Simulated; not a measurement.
# Ge4Mn4Dy4, PBE: a self-consistent calculation at fixed positions

Program: an electronic-structure code (development build), plane waves with its own PAW datasets. The cell matches entry 1533950 of the Crystallography Open Database, at 1.046 times its volume per atom.

## Input

Lengths are in Å, energies in eV and positions fractional. Keys for the starting density, mixing and convergence are left out.

```yaml
crystal:
  lattice:
    - [7.142736, 0.0, 0.0]
    - [0.0, 4.155515, 0.0]
    - [0.0, 0.0, 8.213588]
  atoms:
    - { symbol: Ge, position: [0.277, 0.25, 0.375] }
    - { symbol: Ge, position: [0.223, 0.75, 0.875] }
    - { symbol: Ge, position: [0.777, 0.25, 0.125] }
    - { symbol: Ge, position: [0.723, 0.75, 0.625] }
    - { symbol: Mn, position: [0.116, 0.25, 0.0803] }
    - { symbol: Mn, position: [0.384, 0.75, 0.5803] }
    - { symbol: Mn, position: [0.616, 0.25, 0.4197] }
    - { symbol: Mn, position: [0.884, 0.75, 0.9197] }
    - { symbol: Dy, position: [0.022, 0.25, 0.676] }
    - { symbol: Dy, position: [0.478, 0.75, 0.176] }
    - { symbol: Dy, position: [0.522, 0.25, 0.824] }
    - { symbol: Dy, position: [0.978, 0.75, 0.324] }
kpoints:
  mp_grid: { grid: [3, 4, 3], shift: [0.5, 0.0, 0.5] }
magnetization:
  spin_polarized: false
scf:
  occupations: { method: fermi_dirac }
  lower_state_search: "off"
hamiltonian:
  pseudopotentials: { kind: paw }
  xc: pbe
basis:
  ecutwfc: 420
```

## Result

- Free energy: -75184.1564 eV per cell, -6265.3464 eV per atom (its zero depends on the PAW datasets)
- Energy extrapolated to zero smearing: -75182.4648 eV per cell
- Valence electrons: 196
- k-points at the start of the run: 12
- Spin: not polarised

Electrons near each atom are the smooth valence density's integral over a sphere (radii in Å: Ge 1.40, Mn 1.40, Dy 1.40). The spheres may overlap, only waves up to 11 Å⁻¹ are summed, and the values aren't ionic charges.

| Atom | Electrons |
|---|---|
| Ge 1 | 13.08 |
| Ge 2 | 13.08 |
| Ge 3 | 13.08 |
| Ge 4 | 13.08 |
| Mn 5 | 14.30 |
| Mn 6 | 14.30 |
| Mn 7 | 14.30 |
| Mn 8 | 14.30 |
| Dy 9 | 17.91 |
| Dy 10 | 17.91 |
| Dy 11 | 17.91 |
| Dy 12 | 17.91 |

Long-wave Fourier components of the smooth valence density, as its integral over the cell times exp(-iG·r), in electrons:

| h k l | d, Å | Re | Im |
|---|---|---|---|
| 1 0 1 | 5.390 | 10.5 | 0.00 |
| 1 0 -1 | 5.390 | 10.5 | 0.00 |
| 0 0 2 | 4.107 | -10.5 | 0.00 |
| 0 1 1 | 3.708 | -1.59 | 0.00 |
| 0 1 -1 | 3.708 | 1.59 | 0.00 |
| 2 0 0 | 3.571 | 19.6 | 0.00 |
| 1 0 2 | 3.560 | 9.81 | 0.00 |
| 1 0 -2 | 3.560 | -9.81 | 0.00 |
| 1 1 1 | 3.291 | 6.17 | 0.00 |
| 1 1 -1 | 3.291 | 6.17 | 0.00 |
| 1 -1 1 | 3.291 | -6.17 | 0.00 |
| 1 -1 -1 | 3.291 | -6.17 | 0.00 |
| 2 0 1 | 3.275 | 1.63 | 0.00 |
| 2 0 -1 | 3.275 | -1.63 | 0.00 |

This state isn't known to be the ground state.
